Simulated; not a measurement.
# GeI3Rb, a composed functional: a self-consistent calculation at fixed positions

Program: an electronic-structure code (development build), plane waves with its own PAW datasets. The cell is a crystal's, with a point defect. It was generated, and needn't be a real material.

## Input

Lengths are in Å, energies in eV and positions fractional. Keys for the starting density, mixing and convergence are left out.

```yaml
crystal:
  lattice:
    - [5.995453, 0.078297, 0.06972]
    - [0.078297, 6.071938, 0.012548]
    - [0.06972, 0.012548, 6.127065]
  atoms:
    - { symbol: Ge, position: [0.009722, 0.998269, 0.996844] }
    - { symbol: I, position: [0.49805, 0.503341, 0.501078] }
    - { symbol: Rb, position: [0.498721, 0.993817, 0.99935] }
    - { symbol: I, position: [0.003777, 0.496307, 0.003461] }
    - { symbol: I, position: [0.994068, 0.993056, 0.497342] }
kpoints:
  mp_grid: { grid: [3, 3, 3], shift: [0.5, 0.0, 0.0] }
magnetization:
  spin_polarized: false
scf:
  occupations: { method: fermi_dirac }
  lower_state_search: "off"
hamiltonian:
  pseudopotentials: { kind: paw }
  xc: { exchange: rpw86, correlation: none }
basis:
  ecutwfc: 420
```

## Result

- Free energy: -30003.7447 eV per cell, -6000.7489 eV per atom (its zero depends on the PAW datasets)
- Energy extrapolated to zero smearing: -30003.6731 eV per cell
- Valence electrons: 74
- k-points at the start of the run: 14
- Spin: not polarised

Electrons near each atom are the smooth valence density's integral over a sphere (radii in Å: Ge 1.40, I 1.40, Rb 1.40). The spheres may overlap, only waves up to 11 Å⁻¹ are summed, and the values aren't ionic charges.

| Atom | Electrons |
|---|---|
| Ge 1 | 12.49 |
| I 2 | 14.98 |
| Rb 3 | 7.43 |
| I 4 | 14.99 |
| I 5 | 14.99 |

Long-wave Fourier components of the smooth valence density, as the integral over the cell of the density times exp(-iG·r), in electrons:

| h k l | d, Å | Re | Im |
|---|---|---|---|
| 0 0 1 | 6.126 | 4.45 | -0.19 |
| 0 1 0 | 6.070 | 4.43 | 1.01 |
| 1 0 0 | 5.993 | 19.9 | -0.79 |
| 1 0 1 | 4.334 | 18.4 | -1.75 |
| 1 1 0 | 4.321 | 18.3 | 0.09 |
| 0 1 1 | 4.320 | 4.25 | -0.56 |
| 0 1 -1 | 4.304 | 4.25 | -1.00 |
| 1 0 -1 | 4.236 | 18.2 | -0.97 |
| 1 -1 0 | 4.211 | 18.2 | 0.32 |
| 1 1 1 | 3.563 | -29.0 | -1.26 |
| 1 1 -1 | 3.499 | -28.6 | -1.88 |
| 1 -1 1 | 3.492 | -28.6 | -0.05 |
| 1 -1 -1 | 3.448 | -28.3 | -0.68 |
| 0 0 2 | 3.063 | 44.7 | 0.18 |

This state isn't known to be the ground state.
